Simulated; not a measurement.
# ThGa, RPBE: a self-consistent calculation at fixed positions

Program: an electronic-structure code (development build), plane waves with its own PAW datasets. The cell is a known structure type with other elements put in, at an estimated volume. It was generated, and needn't be a real material.

## Input

Lengths are in Å, energies in eV and positions fractional. Keys for the starting density, mixing and convergence are left out.

```yaml
crystal:
  lattice:
    - [0.0, 2.92281, 2.92281]
    - [2.92281, 0.0, 2.92281]
    - [2.92281, 2.92281, 0.0]
  atoms:
    - { symbol: Th, position: [0.0, 0.0, 0.0] }
    - { symbol: Ga, position: [0.5, 0.5, 0.5] }
kpoints:
  mp_grid: { grid: [5, 5, 5], shift: [0.0, 0.0, 0.0] }
magnetization:
  spin_polarized: false
scf:
  occupations: { method: fermi_dirac }
  lower_state_search: "off"
hamiltonian:
  pseudopotentials: { kind: paw }
  xc: rpbe
basis:
  ecutwfc: 420
```

## Result

- Free energy: -17040.5660 eV per cell, -8520.2830 eV per atom (its zero depends on the PAW datasets)
- Energy extrapolated to zero smearing: -17040.5219 eV per cell
- Valence electrons: 25
- k-points at the start of the run: 10
- Spin: not polarised

Electrons near each atom are the smooth valence density's integral over a sphere (radii in Å: Th 1.40, Ga 1.40). The spheres may overlap, only waves up to 11 Å⁻¹ are summed, and the values aren't ionic charges.

| Atom | Electrons |
|---|---|
| Th 1 | 8.63 |
| Ga 2 | 12.37 |

Long-wave Fourier components of the smooth valence density, as its integral over the cell times exp(-iG·r), in electrons:

| h k l | d, Å | Re | Im |
|---|---|---|---|
| 0 0 1 | 3.375 | -4.99 | 0.00 |
| 0 1 0 | 3.375 | -4.99 | 0.00 |
| 1 0 0 | 3.375 | -4.99 | 0.00 |
| 1 1 1 | 3.375 | -4.99 | 0.00 |
| 0 1 1 | 2.923 | 12.5 | 0.00 |
| 1 0 1 | 2.923 | 12.5 | 0.00 |
| 1 1 0 | 2.923 | 12.5 | 0.00 |
| 0 1 -1 | 2.067 | 8.29 | 0.00 |
| 1 0 -1 | 2.067 | 8.29 | 0.00 |
| 1 1 2 | 2.067 | 8.29 | 0.00 |
| 1 -1 0 | 2.067 | 8.29 | 0.00 |
| 1 2 1 | 2.067 | 8.29 | 0.00 |
| 2 1 1 | 2.067 | 8.29 | 0.00 |
| 0 1 2 | 1.762 | -5.78 | 0.00 |

This state isn't known to be the ground state.
